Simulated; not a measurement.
# AsNa, revPBE: a self-consistent calculation at fixed positions

Program: an electronic-structure code (development build), plane waves with its own PAW datasets. The cell is a known structure type with other elements put in, then strained and with its atoms displaced. It was generated, and needn't be a real material.

## Input

Lengths are in Å, energies in eV and positions fractional. Keys for the starting density, mixing and convergence are left out.

```yaml
crystal:
  lattice:
    - [0.007111, 2.855361, 2.843084]
    - [2.803269, 0.083697, 2.766498]
    - [2.868106, 2.843612, 0.018861]
  atoms:
    - { symbol: As, position: [0.966406, 0.045602, 0.023644] }
    - { symbol: Na, position: [0.628596, 0.356829, 0.526543] }
kpoints:
  mp_grid: { grid: [6, 6, 6], shift: [0.5, 0.0, 0.5] }
magnetization:
  spin_polarized: false
scf:
  occupations: { method: fermi_dirac, width: 0.0196 }
  lower_state_search: "off"
hamiltonian:
  pseudopotentials: { kind: paw }
  xc: revpbe
basis:
  ecutwfc: 420
```

## Result

- Free energy: -6346.9968 eV per cell, -3173.4984 eV per atom (its zero depends on the PAW datasets)
- Energy extrapolated to zero smearing: -6346.9948 eV per cell
- Valence electrons: 24
- k-points at the start of the run: 108
- Spin: not polarised

Electrons near each atom are the smooth valence density's integral over a sphere (radii in Å: As 1.40, Na 1.40). The spheres may overlap, only waves up to 11 Å⁻¹ are summed, and the values aren't ionic charges.

| Atom | Electrons |
|---|---|
| As 1 | 13.80 |
| Na 2 | 8.64 |

Long-wave Fourier components of the smooth valence density, as the integral over the cell of the density times exp(-iG·r), in electrons:

| h k l | d, Å | Re | Im |
|---|---|---|---|
| 1 1 1 | 3.288 | 3.47 | -1.83 |
| 1 0 0 | 3.278 | 5.60 | 7.20 |
| 0 0 1 | 3.258 | 3.66 | -0.42 |
| 0 1 0 | 3.160 | 5.73 | -8.25 |
| 0 1 1 | 2.831 | 13.5 | 0.26 |
| 1 0 1 | 2.806 | 13.1 | -4.71 |
| 1 1 0 | 2.794 | 15.9 | -0.13 |
| 1 1 2 | 2.019 | 11.9 | -3.89 |
| 2 1 1 | 2.015 | 10.6 | -4.22 |
| 1 0 -1 | 2.010 | 11.0 | -0.67 |
| 1 2 1 | 1.968 | 9.71 | 0.42 |
| 1 -1 0 | 1.967 | 5.47 | -1.83 |
| 0 1 -1 | 1.946 | 9.43 | 3.60 |
| 0 1 2 | 1.721 | 1.07 | -5.82 |

This state isn't known to be the ground state.
